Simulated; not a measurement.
# Fe2Cl2O2, r2SCAN0: a self-consistent calculation at fixed positions

Program: an electronic-structure code (development build), plane waves with its own PAW datasets. The cell matches entry 2106381 of the Crystallography Open Database, at 0.978 times its volume per atom.

## Input

Lengths are in Å, energies in eV and positions fractional. Keys for the starting density, mixing and convergence are left out.

```yaml
crystal:
  lattice:
    - [3.75260016, 0.0, 0.0]
    - [0.0, 7.85961257, 0.0]
    - [0.0, 0.0, 3.27806501]
  atoms:
    - { symbol: Fe, position: [0.25, 0.11568, 0.75], spin: 4.0 }
    - { symbol: Fe, position: [0.75, 0.88432, 0.25], spin: 4.0 }
    - { symbol: Cl, position: [0.25, 0.33003, 0.25] }
    - { symbol: Cl, position: [0.75, 0.66997, 0.75] }
    - { symbol: O, position: [0.25, 0.95168, 0.25] }
    - { symbol: O, position: [0.75, 0.04832, 0.75] }
kpoints:
  mp_grid: { grid: [5, 3, 6], shift: [0, 0, 0] }
magnetization:
  spin_polarized: true
scf:
  occupations: { method: fermi_dirac }
hamiltonian:
  pseudopotentials: { kind: paw }
  xc: r2scan0
basis:
  ecutwfc: 500
```

## Result

- Free energy: -12275.4054 eV per cell, -2045.9009 eV per atom (its zero depends on the PAW datasets)
- Energy extrapolated to zero smearing: -12275.4054 eV per cell
- Valence electrons: 58
- k-points at the start of the run: 24
- Spin: collinear
- Total spin moment of the cell: about 10.0 μB

Electrons near each atom are the smooth valence density's integral over a sphere (radii in Å: Fe 1.40, Cl 1.28, O 0.95). The spheres may overlap, only waves up to 11 Å⁻¹ are summed, and the values aren't ionic charges. The spin moments are the program's own, from other spheres that don't overlap.

| Atom | Electrons | Spin moment, μB |
|---|---|---|
| Fe 1 | 15.59 | 4.04 |
| Fe 2 | 15.59 | 4.04 |
| Cl 3 | 6.29 | 0.18 |
| Cl 4 | 6.29 | 0.18 |
| O 5 | 5.83 | 0.40 |
| O 6 | 5.83 | 0.40 |

Long-wave Fourier components of the smooth valence density, as its integral over the cell times exp(-iG·r), in electrons:

| h k l | d, Å | Re | Im |
|---|---|---|---|
| 0 1 0 | 7.860 | 27.1 | 0.00 |
| 0 2 0 | 3.930 | 6.29 | 0.00 |
| 1 1 0 | 3.386 | -19.9 | 0.00 |
| 1 -1 0 | 3.386 | 19.9 | 0.00 |
| 0 1 1 | 3.026 | 11.2 | 0.00 |
| 0 1 -1 | 3.026 | -11.2 | 0.00 |
| 1 2 0 | 2.714 | -11.0 | 0.00 |
| 1 -2 0 | 2.714 | 11.0 | 0.00 |
| 0 3 0 | 2.620 | -1.07 | 0.00 |
| 0 2 1 | 2.517 | 28.7 | 0.00 |
| 0 2 -1 | 2.517 | -28.7 | 0.00 |
| 1 0 1 | 2.469 | 6.88 | 0.00 |
| 1 0 -1 | 2.469 | -6.88 | 0.00 |
| 1 1 1 | 2.355 | 9.21 | 0.00 |

This state isn't known to be the ground state. A hybrid can settle in a wrong state on a partly filled d or f shell, so these values are doubtful.
